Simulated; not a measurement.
# CeB6, r2SCAN: a self-consistent calculation at fixed positions

Program: an electronic-structure code (development build), plane waves with its own PAW datasets. The cell matches entry 2104215 of the Crystallography Open Database, at 1.008 times its volume per atom.

## Input

Lengths are in Å, energies in eV and positions fractional. Keys for the starting density, mixing and convergence are left out.

```yaml
crystal:
  lattice:
    - [4.15447578, 0.0, 0.0]
    - [0.0, 4.15447578, 0.0]
    - [0.0, 0.0, 4.15447578]
  atoms:
    - { symbol: Ce, position: [0.5, 0.5, 0.5], spin: 1.0 }
    - { symbol: B, position: [0.0, 0.0, 0.2992] }
    - { symbol: B, position: [0.0, 0.0, 0.7008] }
    - { symbol: B, position: [0.2992, 0.0, 0.0] }
    - { symbol: B, position: [0.7008, 0.0, 0.0] }
    - { symbol: B, position: [0.0, 0.2992, 0.0] }
    - { symbol: B, position: [0.0, 0.7008, 0.0] }
kpoints:
  mp_grid: { grid: [4, 4, 4], shift: [0.5, 0.5, 0.5] }
magnetization:
  spin_polarized: true
scf:
  occupations: { method: fermi_dirac }
hamiltonian:
  pseudopotentials: { kind: paw }
  xc: r2scan
basis:
  ecutwfc: 500
```

## Result

- Free energy: -7533.2488 eV per cell, -1076.1784 eV per atom (its zero depends on the PAW datasets)
- Energy extrapolated to zero smearing: -7533.2214 eV per cell
- Valence electrons: 30
- k-points at the start of the run: 32 (the crystal's symmetry wasn't imposed)
- Spin: collinear
- Total spin moment of the cell: about 1.2 μB

Electrons near each atom are the smooth valence density's integral over a sphere (radii in Å: Ce 1.40, B 1.15). The spheres may overlap, only waves up to 11 Å⁻¹ are summed, and the values aren't ionic charges. The spin moments are the program's own, from other spheres that don't overlap.

| Atom | Electrons | Spin moment, μB |
|---|---|---|
| Ce 1 | 9.30 | 1.11 |
| B 2 | 3.60 | 0.00 |
| B 3 | 3.60 | 0.00 |
| B 4 | 3.60 | 0.00 |
| B 5 | 3.60 | 0.00 |
| B 6 | 3.60 | 0.00 |
| B 7 | 3.60 | 0.00 |

Long-wave Fourier components of the smooth valence density, as its integral over the cell times exp(-iG·r), in electrons:

| h k l | d, Å | Re | Im |
|---|---|---|---|
| 0 0 1 | 4.154 | -0.06 | 0.00 |
| 0 1 0 | 4.154 | -0.06 | 0.00 |
| 1 0 0 | 4.154 | -0.06 | 0.00 |
| 0 1 1 | 2.938 | 5.47 | 0.00 |
| 0 1 -1 | 2.938 | 5.47 | 0.00 |
| 1 0 1 | 2.938 | 5.47 | 0.00 |
| 1 0 -1 | 2.938 | 5.47 | 0.00 |
| 1 1 0 | 2.938 | 5.47 | 0.00 |
| 1 -1 0 | 2.938 | 5.47 | 0.00 |
| 1 1 1 | 2.399 | -4.71 | 0.00 |
| 1 1 -1 | 2.399 | -4.69 | 0.00 |
| 1 -1 1 | 2.399 | -4.69 | 0.00 |
| 1 -1 -1 | 2.399 | -4.69 | 0.00 |
| 0 0 2 | 2.077 | 3.33 | 0.00 |

This state isn't known to be the ground state. An open f shell has many self-consistent states, and a run often ends in a higher one.
